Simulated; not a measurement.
# P8MgN2Be2, a composed functional: a self-consistent calculation at fixed positions

Program: an electronic-structure code (development build), plane waves with its own PAW datasets. The cell is a stack of two films. It was generated, and needn't be a real material.

## Input

Lengths are in Å, energies in eV and positions fractional. Keys for the starting density, mixing and convergence are left out.

```yaml
crystal:
  lattice:
    - [3.192795, 0.014828, 0.011704]
    - [0.022408, 4.790395, -0.019512]
    - [0.050051, -0.055218, 13.643683]
  atoms:
    - { symbol: P, position: [0.958719, 0.858224, 0.261302] }
    - { symbol: P, position: [0.388004, 0.875807, 0.628991] }
    - { symbol: P, position: [0.441663, 0.503839, 0.269121] }
    - { symbol: P, position: [0.822413, 0.546273, 0.645615] }
    - { symbol: P, position: [0.932195, 0.042329, 0.113405] }
    - { symbol: P, position: [0.432082, 0.99191, 0.488951] }
    - { symbol: P, position: [0.432951, 0.325045, 0.101212] }
    - { symbol: P, position: [0.979555, 0.345405, 0.482395] }
    - { symbol: Mg, position: [0.183141, 0.013988, 0.826401] }
    - { symbol: "N", position: [0.722492, 0.287444, 0.906128] }
    - { symbol: "N", position: [0.180637, 0.740479, 0.959586] }
    - { symbol: Be, position: [0.678631, 0.633074, 0.905923] }
    - { symbol: Be, position: [0.190266, 0.389263, 0.979231] }
kpoints:
  mp_grid: { grid: [6, 4, 2], shift: [0.0, 0.5, 0.0] }
magnetization:
  spin_polarized: false
scf:
  occupations: { method: cold, width: 0.0538 }
  lower_state_search: "off"
hamiltonian:
  pseudopotentials: { kind: paw }
  xc: { exchange: r2scan, correlation: pbesol }
basis:
  ecutwfc: 500
```

## Result

- Free energy: -8978.5690 eV per cell, -690.6592 eV per atom (its zero depends on the PAW datasets)
- Energy extrapolated to zero smearing: -8978.5685 eV per cell
- Valence electrons: 64
- k-points at the start of the run: 24
- Spin: not polarised

Electrons near each atom are the smooth valence density's integral over a sphere (radii in Å: P 1.39, Mg 1.40, N 1.02, Be 1.31). The spheres may overlap, only waves up to 11 Å⁻¹ are summed, and the values aren't ionic charges.

| Atom | Electrons |
|---|---|
| P 1 | 4.63 |
| P 2 | 5.09 |
| P 3 | 4.42 |
| P 4 | 4.61 |
| P 5 | 5.02 |
| P 6 | 4.89 |
| P 7 | 5.15 |
| P 8 | 4.45 |
| Mg 9 | 8.93 |
| N 10 | 4.87 |
| N 11 | 4.85 |
| Be 12 | 2.94 |
| Be 13 | 3.14 |

Long-wave Fourier components of the smooth valence density, as its integral over the cell times exp(-iG·r), in electrons:

| h k l | d, Å | Re | Im |
|---|---|---|---|
| 0 0 1 | 13.643 | 7.72 | 4.89 |
| 0 0 2 | 6.822 | 3.52 | 3.22 |
| 0 1 0 | 4.790 | 6.38 | -0.96 |
| 0 0 3 | 4.548 | -6.56 | 9.83 |
| 0 1 -1 | 4.531 | 2.16 | -7.66 |
| 0 1 1 | 4.508 | 0.89 | 2.88 |
| 0 1 -2 | 3.935 | -4.83 | -6.50 |
| 0 1 2 | 3.905 | -1.50 | 0.47 |
| 0 0 4 | 3.411 | -3.17 | -0.60 |
| 0 1 -3 | 3.312 | -5.38 | 12.0 |
| 0 1 3 | 3.285 | -15.3 | 4.33 |
| 1 0 0 | 3.193 | 3.39 | -6.67 |
| 1 0 1 | 3.114 | 6.48 | -1.25 |
| 1 0 -1 | 3.104 | -1.17 | -4.83 |

This state isn't known to be the ground state.
